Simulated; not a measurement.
# MgF, a composed functional: a self-consistent calculation at fixed positions

Program: an electronic-structure code (development build), plane waves with its own PAW datasets. The cell is a known structure type with other elements put in, at an estimated volume. It was generated, and needn't be a real material.

## Input

Lengths are in Å, energies in eV and positions fractional. Keys for the starting density, mixing and convergence are left out.

```yaml
crystal:
  lattice:
    - [0.0, 2.313874, 2.313874]
    - [2.313874, 0.0, 2.313874]
    - [2.313874, 2.313874, 0.0]
  atoms:
    - { symbol: Mg, position: [0.0, 0.0, 0.0] }
    - { symbol: F, position: [0.5, 0.5, 0.5] }
kpoints:
  mp_grid: { grid: [4, 4, 4], shift: [0, 0, 0] }
magnetization:
  spin_polarized: false
scf:
  occupations: { method: fermi_dirac, width: 0.0108 }
hamiltonian:
  pseudopotentials: { kind: paw }
  xc:
    exchange: hjs_pbesol
    correlation: pbesol
    exx: { coeff: 0.153, omega: 0.255 }
basis:
  ecutwfc: 420
```

## Result

The hybrid ran on the mesh above. Its free energy and density were then corrected to a 7×7×7 mesh, by adding the change that a PBEsol run showed between the two meshes.

- Free energy: -2716.8301 eV per cell, -1358.4150 eV per atom (its zero depends on the PAW datasets)
- Valence electrons: 17
- k-points at the start of the run: 8
- Spin: not polarised

Electrons near each atom are the smooth valence density's integral over a sphere (radii in Å: Mg 1.40, F 0.96). The spheres may overlap, only waves up to 11 Å⁻¹ are summed, and the values aren't ionic charges.

| Atom | Electrons |
|---|---|
| Mg 1 | 8.97 |
| F 2 | 6.72 |

Long-wave Fourier components of the smooth valence density, as its integral over the cell times exp(-iG·r), in electrons:

| h k l | d, Å | Re | Im |
|---|---|---|---|
| 0 0 1 | 2.672 | 1.62 | 0.00 |
| 0 1 0 | 2.672 | 1.62 | 0.00 |
| 1 0 0 | 2.672 | 1.62 | 0.00 |
| 1 1 1 | 2.672 | 1.62 | 0.00 |
| 0 1 1 | 2.314 | 10.8 | 0.00 |
| 1 0 1 | 2.314 | 10.8 | 0.00 |
| 1 1 0 | 2.314 | 10.8 | 0.00 |
| 0 1 -1 | 1.636 | 8.03 | 0.00 |
| 1 0 -1 | 1.636 | 8.03 | 0.00 |
| 1 1 2 | 1.636 | 8.03 | 0.00 |
| 1 2 1 | 1.636 | 8.03 | 0.00 |
| 1 -1 0 | 1.636 | 8.03 | 0.00 |
| 2 1 1 | 1.636 | 8.03 | 0.00 |
| 0 1 2 | 1.395 | 1.94 | 0.00 |

This state isn't known to be the ground state.
